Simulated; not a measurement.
# Tl8Hg4S12, r2SCAN: a self-consistent calculation at fixed positions

Program: an electronic-structure code (development build), plane waves with its own PAW datasets. The cell is a slab in vacuum. It was generated, and needn't be a real material.

## Input

Lengths are in Å, energies in eV and positions fractional. Keys for the starting density, mixing and convergence are left out.

```yaml
crystal:
  lattice:
    - [3.84641, 0.0, 0.0]
    - [-0.097067, -8.142719, 0.0]
    - [0.0, 0.0, 36.91374486]
  atoms:
    - { symbol: Tl, position: [0.290775, 0.014749, 0.3210074] }
    - { symbol: Tl, position: [0.277546, 0.81075, 0.61041651] }
    - { symbol: Tl, position: [0.768361, 0.912172, 0.23729557] }
    - { symbol: Tl, position: [0.757738, 0.763772, 0.52266861] }
    - { symbol: Tl, position: [0.239813, 0.627698, 0.42126465] }
    - { symbol: Tl, position: [0.313133, 0.452547, 0.71033905] }
    - { symbol: Tl, position: [0.70546, 0.128851, 0.42830254] }
    - { symbol: Tl, position: [0.759551, 0.943945, 0.70895502] }
    - { symbol: Hg, position: [0.26302, 0.416689, 0.23026653] }
    - { symbol: Hg, position: [0.248255, 0.227724, 0.52514622] }
    - { symbol: Hg, position: [0.733204, 0.519166, 0.33185025] }
    - { symbol: Hg, position: [0.796181, 0.354494, 0.62098929] }
    - { symbol: S, position: [0.326705, 0.984595, 0.48013132] }
    - { symbol: S, position: [0.252209, 0.824774, 0.76414158] }
    - { symbol: S, position: [0.775953, 0.783707, 0.3723766] }
    - { symbol: S, position: [0.742498, 0.597605, 0.65884322] }
    - { symbol: S, position: [0.238305, 0.361655, 0.3683724] }
    - { symbol: S, position: [0.361816, 0.218859, 0.65188768] }
    - { symbol: S, position: [0.75901, 0.378217, 0.49467908] }
    - { symbol: S, position: [0.765975, 0.201338, 0.76973347] }
    - { symbol: S, position: [0.28989, 0.650403, 0.2862217] }
    - { symbol: S, position: [0.273037, 0.484438, 0.57259889] }
    - { symbol: S, position: [0.75237, 0.280489, 0.27982402] }
    - { symbol: S, position: [0.788827, 0.10222, 0.5689418] }
kpoints:
  mp_grid: { grid: [5, 3, 1], shift: [0.0, 0.5, 0.0] }
magnetization:
  spin_polarized: false
scf:
  occupations: { method: cold, width: 0.0115 }
  lower_state_search: "off"
hamiltonian:
  pseudopotentials: { kind: paw }
  xc: r2scan
efield:
  axis: 3
  dipole_correction: true
basis:
  ecutwfc: 500
```

## Result

- Free energy: -157844.5155 eV per cell, -6576.8548 eV per atom (its zero depends on the PAW datasets)
- Energy extrapolated to zero smearing: -157844.5157 eV per cell
- Valence electrons: 256
- k-points at the start of the run: 8
- Spin: not polarised

Electrons near each atom are the smooth valence density's integral over a sphere (radii in Å: Tl 1.40, Hg 1.40, S 1.32). The spheres may overlap, only waves up to 11 Å⁻¹ are summed, and the values aren't ionic charges.

| Atom | Electrons |
|---|---|
| Tl 1 | 11.12 |
| Tl 2 | 11.13 |
| Tl 3 | 11.11 |
| Tl 4 | 11.13 |
| Tl 5 | 11.14 |
| Tl 6 | 11.10 |
| Tl 7 | 11.14 |
| Tl 8 | 11.10 |
| Hg 9 | 18.41 |
| Hg 10 | 18.58 |
| Hg 11 | 18.50 |
| Hg 12 | 18.67 |
| S 13 | 5.19 |
| S 14 | 4.86 |
| S 15 | 5.14 |
| S 16 | 5.22 |
| S 17 | 5.11 |
| S 18 | 5.27 |
| S 19 | 5.15 |
| S 20 | 4.79 |
| S 21 | 5.10 |
| S 22 | 5.09 |
| S 23 | 5.09 |
| S 24 | 5.11 |

Long-wave Fourier components of the smooth valence density, as its integral over the cell times exp(-iG·r), in electrons:

| h k l | d, Å | Re | Im |
|---|---|---|---|
| 0 0 1 | 36.914 | -137 | -15.9 |
| 0 0 2 | 18.457 | -31.2 | -12.8 |
| 0 0 3 | 12.305 | 34.2 | 32.5 |
| 0 0 4 | 9.228 | 23.7 | -10.4 |
| 0 1 0 | 8.143 | -22.1 | -21.4 |
| 0 1 1 | 7.952 | 13.4 | 27.8 |
| 0 1 -1 | 7.952 | 2.78 | 1.23 |
| 0 1 2 | 7.450 | 0.37 | -4.47 |
| 0 1 -2 | 7.450 | 29.2 | -10.1 |
| 0 0 5 | 7.383 | -8.00 | -0.50 |
| 0 1 3 | 6.790 | -7.69 | -5.01 |
| 0 1 -3 | 6.790 | -37.2 | 23.7 |
| 0 0 6 | 6.152 | -8.54 | -12.7 |
| 0 1 4 | 6.106 | 15.6 | -6.69 |

This state isn't known to be the ground state.
